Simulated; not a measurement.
# Ho2Li6Si2, PBE: a self-consistent calculation at fixed positions

Program: an electronic-structure code (development build), plane waves with its own PAW datasets. The cell is a known structure type with other elements put in, at an estimated volume. It was generated, and needn't be a real material.

## Input

Lengths are in Å, energies in eV and positions fractional. Keys for the starting density, mixing and convergence are left out.

```yaml
crystal:
  lattice:
    - [4.20542955, 0.0, 4.20542955]
    - [0.0, 4.20542955, 0.0]
    - [4.20542955, 0.0, -4.20542955]
  atoms:
    - { symbol: Ho, position: [0.0, 0.0, 0.0] }
    - { symbol: Ho, position: [0.5, 0.0, 0.5] }
    - { symbol: Li, position: [0.25, 0.5, 0.75] }
    - { symbol: Li, position: [0.75, 0.5, 0.25] }
    - { symbol: Li, position: [0.0, 0.0, 0.5] }
    - { symbol: Li, position: [0.5, 0.0, 0.0] }
    - { symbol: Li, position: [0.25, 0.5, 0.25] }
    - { symbol: Li, position: [0.75, 0.5, 0.75] }
    - { symbol: Si, position: [0.0, 0.5, 0.5] }
    - { symbol: Si, position: [0.5, 0.5, 0.0] }
kpoints:
  mp_grid: { grid: [3, 4, 3], shift: [0.0, 0.0, 0.0] }
magnetization:
  spin_polarized: true
scf:
  occupations: { method: fermi_dirac }
hamiltonian:
  pseudopotentials: { kind: paw }
  xc: pbe
basis:
  ecutwfc: 420
```

## Result

- Free energy: -25135.5427 eV per cell, -2513.5543 eV per atom (its zero depends on the PAW datasets)
- Energy extrapolated to zero smearing: -25135.3929 eV per cell
- Valence electrons: 68
- k-points at the start of the run: 19 (the crystal's symmetry wasn't imposed)
- Spin: collinear
- Total spin moment of the cell: about 7.9 μB

Electrons near each atom are the smooth valence density's integral over a sphere (radii in Å: Ho 1.40, Li 1.40, Si 1.40). The spheres may overlap, only waves up to 11 Å⁻¹ are summed, and the values aren't ionic charges. The spin moments are the program's own, from other spheres that don't overlap.

| Atom | Electrons | Spin moment, μB |
|---|---|---|
| Ho 1 | 18.86 | 3.58 |
| Ho 2 | 18.86 | 3.58 |
| Li 3 | 3.52 | 0.01 |
| Li 4 | 3.52 | 0.01 |
| Li 5 | 3.53 | 0.01 |
| Li 6 | 3.53 | 0.01 |
| Li 7 | 3.52 | 0.01 |
| Li 8 | 3.52 | 0.01 |
| Si 9 | 3.63 | -0.02 |
| Si 10 | 3.63 | -0.02 |

Long-wave Fourier components of the smooth valence density, as its integral over the cell times exp(-iG·r), in electrons:

| h k l | d, Å | Re | Im |
|---|---|---|---|
| 0 1 0 | 4.205 | 23.4 | 0.00 |
| 1 0 1 | 4.205 | 23.4 | 0.00 |
| 1 0 -1 | 4.205 | 23.4 | 0.00 |
| 0 0 2 | 2.974 | 25.3 | 0.00 |
| 1 1 1 | 2.974 | 25.3 | 0.00 |
| 1 1 -1 | 2.974 | 25.3 | 0.00 |
| 1 -1 1 | 2.974 | 25.3 | 0.00 |
| 1 -1 -1 | 2.974 | 25.3 | 0.00 |
| 2 0 0 | 2.974 | 25.3 | 0.00 |
| 0 1 2 | 2.428 | 32.1 | 0.00 |
| 0 1 -2 | 2.428 | 32.1 | 0.00 |
| 2 1 0 | 2.428 | 32.1 | 0.00 |
| 2 -1 0 | 2.428 | 32.1 | 0.00 |
| 0 2 0 | 2.103 | 29.2 | 0.00 |

This state isn't known to be the ground state. An open f shell has many self-consistent states, and a run often ends in a higher one.
